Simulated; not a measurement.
# BMo, HSE06: a self-consistent calculation at fixed positions

Program: an electronic-structure code (development build), plane waves with its own PAW datasets. The cell is a known structure type with other elements put in, at an estimated volume. It was generated, and needn't be a real material.

## Input

Lengths are in Å, energies in eV and positions fractional. Keys for the starting density, mixing and convergence are left out.

```yaml
crystal:
  lattice:
    - [-2.305743, 2.341024, 0.0]
    - [2.305743, 0.0, 2.516601]
    - [2.305743, 2.341024, 0.0]
  atoms:
    - { symbol: B, position: [0.0, 0.0, 0.0] }
    - { symbol: Mo, position: [0.5, 0.0, 0.5], spin: 2.0 }
kpoints:
  mp_grid: { grid: [6, 7, 6], shift: [0, 0, 0] }
magnetization:
  spin_polarized: true
scf:
  occupations: { method: fermi_dirac }
hamiltonian:
  pseudopotentials: { kind: paw }
  xc: hse06
basis:
  ecutwfc: 420
```

## Result

- Free energy: -5113.4899 eV per cell, -2556.7449 eV per atom (its zero depends on the PAW datasets)
- Energy extrapolated to zero smearing: -5113.4672 eV per cell
- Valence electrons: 17
- k-points at the start of the run: 76
- Spin: collinear
- Total spin moment of the cell: about 0.2 μB

Electrons near each atom are the smooth valence density's integral over a sphere (radii in Å: B 1.15, Mo 1.40). The spheres may overlap, only waves up to 11 Å⁻¹ are summed, and the values aren't ionic charges. The spin moments are the program's own, from other spheres that don't overlap.

| Atom | Electrons | Spin moment, μB |
|---|---|---|
| B 1 | 2.79 | -0.01 |
| Mo 2 | 12.47 | 0.17 |

Long-wave Fourier components of the smooth valence density, as the integral over the cell of the density times exp(-iG·r), in electrons:

| h k l | d, Å | Re | Im |
|---|---|---|---|
| 0 0 1 | 2.751 | -5.74 | 0.00 |
| 0 1 1 | 2.751 | -5.74 | 0.00 |
| 1 0 0 | 2.751 | -5.74 | 0.00 |
| 1 -1 0 | 2.751 | -5.74 | 0.00 |
| 0 1 0 | 2.517 | 7.16 | 0.00 |
| 1 0 1 | 2.341 | 6.28 | 0.00 |
| 1 -1 -1 | 2.306 | 6.09 | 0.00 |
| 1 -1 1 | 1.714 | 3.35 | 0.00 |
| 1 1 1 | 1.714 | 3.35 | 0.00 |
| 1 0 -1 | 1.700 | 3.26 | 0.00 |
| 1 -2 -1 | 1.700 | 3.26 | 0.00 |
| 0 1 2 | 1.643 | 2.91 | 0.00 |
| 2 -1 0 | 1.643 | 2.91 | 0.00 |
| 0 1 -1 | 1.494 | -2.20 | 0.00 |

This state isn't known to be the ground state.
